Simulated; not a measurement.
# S4As4Ni4, PBEsol: a self-consistent calculation at fixed positions

Program: an electronic-structure code (development build), plane waves with its own PAW datasets. The cell matches entry 1529673 of the Crystallography Open Database, at 0.967 times its volume per atom.

## Input

Lengths are in Å, energies in eV and positions fractional. Keys for the starting density, mixing and convergence are left out.

```yaml
crystal:
  lattice:
    - [5.61776568, 0.0, 0.0]
    - [0.0, 5.61776568, 0.0]
    - [0.0, 0.0, 5.61776568]
  atoms:
    - { symbol: S, position: [0.645, 0.645, 0.645] }
    - { symbol: S, position: [0.855, 0.355, 0.145] }
    - { symbol: S, position: [0.145, 0.855, 0.355] }
    - { symbol: S, position: [0.355, 0.145, 0.855] }
    - { symbol: As, position: [0.41, 0.41, 0.41] }
    - { symbol: As, position: [0.09, 0.59, 0.91] }
    - { symbol: As, position: [0.91, 0.09, 0.59] }
    - { symbol: As, position: [0.59, 0.91, 0.09] }
    - { symbol: Ni, position: [0.0, 0.0, 0.0] }
    - { symbol: Ni, position: [0.5, 0.0, 0.5] }
    - { symbol: Ni, position: [0.5, 0.5, 0.0] }
    - { symbol: Ni, position: [0.0, 0.5, 0.5] }
kpoints:
  mp_grid: { grid: [3, 3, 3], shift: [0.0, 0.0, 0.0] }
magnetization:
  spin_polarized: true
scf:
  occupations: { method: fermi_dirac }
hamiltonian:
  pseudopotentials: { kind: paw }
  xc: pbesol
total_charge: -1
basis:
  ecutwfc: 420
```

## Result

- Free energy: -46001.7142 eV per cell, -3833.4762 eV per atom (its zero depends on the PAW datasets)
- Energy extrapolated to zero smearing: -46001.6208 eV per cell
- Valence electrons: 157
- k-points at the start of the run: 4
- Spin: collinear, with every site's spin moment under 0.01 μB

Electrons near each atom are the smooth valence density's integral over a sphere (radii in Å: S 1.32, As 1.40, Ni 1.38). The spheres may overlap, only waves up to 11 Å⁻¹ are summed, and the values aren't ionic charges.

| Atom | Electrons |
|---|---|
| S 1 | 5.56 |
| S 2 | 5.56 |
| S 3 | 5.56 |
| S 4 | 5.56 |
| As 5 | 14.20 |
| As 6 | 14.20 |
| As 7 | 14.20 |
| As 8 | 14.20 |
| Ni 9 | 18.09 |
| Ni 10 | 18.09 |
| Ni 11 | 18.09 |
| Ni 12 | 18.09 |

Long-wave Fourier components of the smooth valence density, as its integral over the cell times exp(-iG·r), in electrons:

| h k l | d, Å | Re | Im |
|---|---|---|---|
| 0 1 1 | 3.972 | 0.00 | 14.0 |
| 0 1 -1 | 3.972 | 0.00 | 14.0 |
| 1 0 1 | 3.972 | 0.00 | 14.0 |
| 1 0 -1 | 3.972 | 0.00 | -14.0 |
| 1 1 0 | 3.972 | 0.00 | 14.0 |
| 1 -1 0 | 3.972 | 0.00 | 14.0 |
| 1 1 1 | 3.243 | 28.6 | 0.75 |
| 1 1 -1 | 3.243 | 28.6 | -0.75 |
| 1 -1 1 | 3.243 | 28.6 | -0.75 |
| 1 -1 -1 | 3.243 | 28.6 | 0.75 |
| 0 0 2 | 2.809 | 66.7 | 0.00 |
| 0 2 0 | 2.809 | 66.7 | 0.00 |
| 2 0 0 | 2.809 | 66.7 | 0.00 |
| 0 1 2 | 2.512 | 0.00 | -22.5 |

This state isn't known to be the ground state.
